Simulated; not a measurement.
# Ta10Bi6, a composed functional: a self-consistent calculation at fixed positions

Program: an electronic-structure code (development build), plane waves with its own PAW datasets. The cell is a known structure type with other elements put in, at an estimated volume. It was generated, and needn't be a real material.

## Input

Lengths are in Å, energies in eV and positions fractional. Keys for the starting density, mixing and convergence are left out.

```yaml
crystal:
  lattice:
    - [0.0, 0.0, 5.542399]
    - [5.540068, -5.540068, 2.7712]
    - [5.540068, 5.540068, -2.7712]
  atoms:
    - { symbol: Ta, position: [0.25, 0.5, 0.5] }
    - { symbol: Ta, position: [0.75, 0.5, 0.5] }
    - { symbol: Ta, position: [0.22141, 0.85386, 0.29668] }
    - { symbol: Ta, position: [0.07527, 0.70332, 0.85386] }
    - { symbol: Ta, position: [0.77859, 0.14614, 0.70332] }
    - { symbol: Ta, position: [0.92473, 0.29668, 0.14614] }
    - { symbol: Ta, position: [0.27859, 0.29668, 0.85386] }
    - { symbol: Ta, position: [0.42473, 0.85386, 0.70332] }
    - { symbol: Ta, position: [0.72141, 0.70332, 0.14614] }
    - { symbol: Ta, position: [0.57527, 0.14614, 0.29668] }
    - { symbol: Bi, position: [0.16609, 0.16782, 0.5] }
    - { symbol: Bi, position: [0.33391, 0.5, 0.16782] }
    - { symbol: Bi, position: [0.83391, 0.83218, 0.5] }
    - { symbol: Bi, position: [0.66609, 0.5, 0.83218] }
    - { symbol: Bi, position: [0.25, 0.0, 0.0] }
    - { symbol: Bi, position: [0.75, 0.0, 0.0] }
kpoints:
  mp_grid: { grid: [4, 3, 3], shift: [0.5, 0.0, 0.0] }
magnetization:
  spin_polarized: false
scf:
  occupations: { method: fermi_dirac }
  lower_state_search: "off"
hamiltonian:
  pseudopotentials: { kind: paw }
  xc: { exchange: { pbe: 0.35, slater: 0.65 }, correlation: pbe }
basis:
  ecutwfc: 420
```

## Result

- Free energy: -169924.5673 eV per cell, -10620.2855 eV per atom (its zero depends on the PAW datasets)
- Energy extrapolated to zero smearing: -169924.3608 eV per cell
- Valence electrons: 220
- k-points at the start of the run: 12
- Spin: not polarised

Electrons near each atom are the smooth valence density's integral over a sphere (radii in Å: Ta 1.40, Bi 1.40). The spheres may overlap, only waves up to 11 Å⁻¹ are summed, and the values aren't ionic charges.

| Atom | Electrons |
|---|---|
| Ta 1 | 11.13 |
| Ta 2 | 11.13 |
| Ta 3 | 11.04 |
| Ta 4 | 11.04 |
| Ta 5 | 11.04 |
| Ta 6 | 11.04 |
| Ta 7 | 11.04 |
| Ta 8 | 11.04 |
| Ta 9 | 11.04 |
| Ta 10 | 11.04 |
| Bi 11 | 13.07 |
| Bi 12 | 13.07 |
| Bi 13 | 13.07 |
| Bi 14 | 13.07 |
| Bi 15 | 13.29 |
| Bi 16 | 13.29 |

Long-wave Fourier components of the smooth valence density, as its integral over the cell times exp(-iG·r), in electrons:

| h k l | d, Å | Re | Im |
|---|---|---|---|
| 0 0 1 | 7.835 | 4.69 | 0.00 |
| 0 1 0 | 7.835 | 4.69 | 0.00 |
| 0 1 1 | 5.540 | 6.46 | 0.00 |
| 0 1 -1 | 5.540 | 6.46 | 0.00 |
| 0 0 2 | 3.917 | 9.53 | 0.00 |
| 0 2 0 | 3.917 | 9.53 | 0.00 |
| 1 0 1 | 3.694 | -8.04 | 0.00 |
| 1 1 1 | 3.694 | 8.05 | 0.00 |
| 1 -1 0 | 3.694 | 8.04 | 0.00 |
| 1 0 -2 | 3.694 | 8.05 | 0.00 |
| 1 1 -2 | 3.694 | -8.05 | 0.00 |
| 1 2 0 | 3.694 | -8.05 | 0.00 |
| 1 -1 -1 | 3.694 | -8.05 | 0.00 |
| 1 2 -1 | 3.694 | 8.05 | 0.00 |

This state isn't known to be the ground state.
